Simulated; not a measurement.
# KBr, revPBE: a self-consistent calculation at fixed positions

Program: an electronic-structure code (development build), plane waves with its own PAW datasets. The cell is a known structure type with other elements put in, at an estimated volume. It was generated, and needn't be a real material.

## Input

Lengths are in Å, energies in eV and positions fractional. Keys for the starting density, mixing and convergence are left out.

```yaml
crystal:
  lattice:
    - [0.0, 3.271779, 3.271779]
    - [3.271779, 0.0, 3.271779]
    - [3.271779, 3.271779, 0.0]
  atoms:
    - { symbol: K, position: [0.0, 0.0, 0.0] }
    - { symbol: Br, position: [0.5, 0.5, 0.5] }
kpoints:
  mp_grid: { grid: [5, 5, 5], shift: [0.0, 0.0, 0.0] }
magnetization:
  spin_polarized: false
scf:
  occupations: { method: fermi_dirac }
  lower_state_search: "off"
hamiltonian:
  pseudopotentials: { kind: paw }
  xc: revpbe
basis:
  ecutwfc: 420
```

## Result

- Free energy: -4332.0342 eV per cell, -2166.0171 eV per atom (its zero depends on the PAW datasets)
- Energy extrapolated to zero smearing: -4332.0342 eV per cell
- Valence electrons: 16
- k-points at the start of the run: 10
- Spin: not polarised

Electrons near each atom are the smooth valence density's integral over a sphere (radii in Å: K 1.40, Br 1.40). The spheres may overlap, only waves up to 11 Å⁻¹ are summed, and the values aren't ionic charges.

| Atom | Electrons |
|---|---|
| K 1 | 7.83 |
| Br 2 | 6.14 |

Long-wave Fourier components of the smooth valence density, as its integral over the cell times exp(-iG·r), in electrons:

| h k l | d, Å | Re | Im |
|---|---|---|---|
| 0 0 1 | 3.778 | 1.89 | 0.00 |
| 0 1 0 | 3.778 | 1.89 | 0.00 |
| 1 0 0 | 3.778 | 1.89 | 0.00 |
| 1 1 1 | 3.778 | 1.89 | 0.00 |
| 0 1 1 | 3.272 | 8.84 | 0.00 |
| 1 0 1 | 3.272 | 8.84 | 0.00 |
| 1 1 0 | 3.272 | 8.84 | 0.00 |
| 0 1 -1 | 2.313 | 5.19 | 0.00 |
| 1 0 -1 | 2.313 | 5.19 | 0.00 |
| 1 2 1 | 2.313 | 5.19 | 0.00 |
| 1 -1 0 | 2.313 | 5.19 | 0.00 |
| 2 1 1 | 2.313 | 5.19 | 0.00 |
| 1 1 2 | 2.313 | 5.19 | 0.00 |
| 1 1 -1 | 1.973 | 2.22 | 0.00 |

This state isn't known to be the ground state.
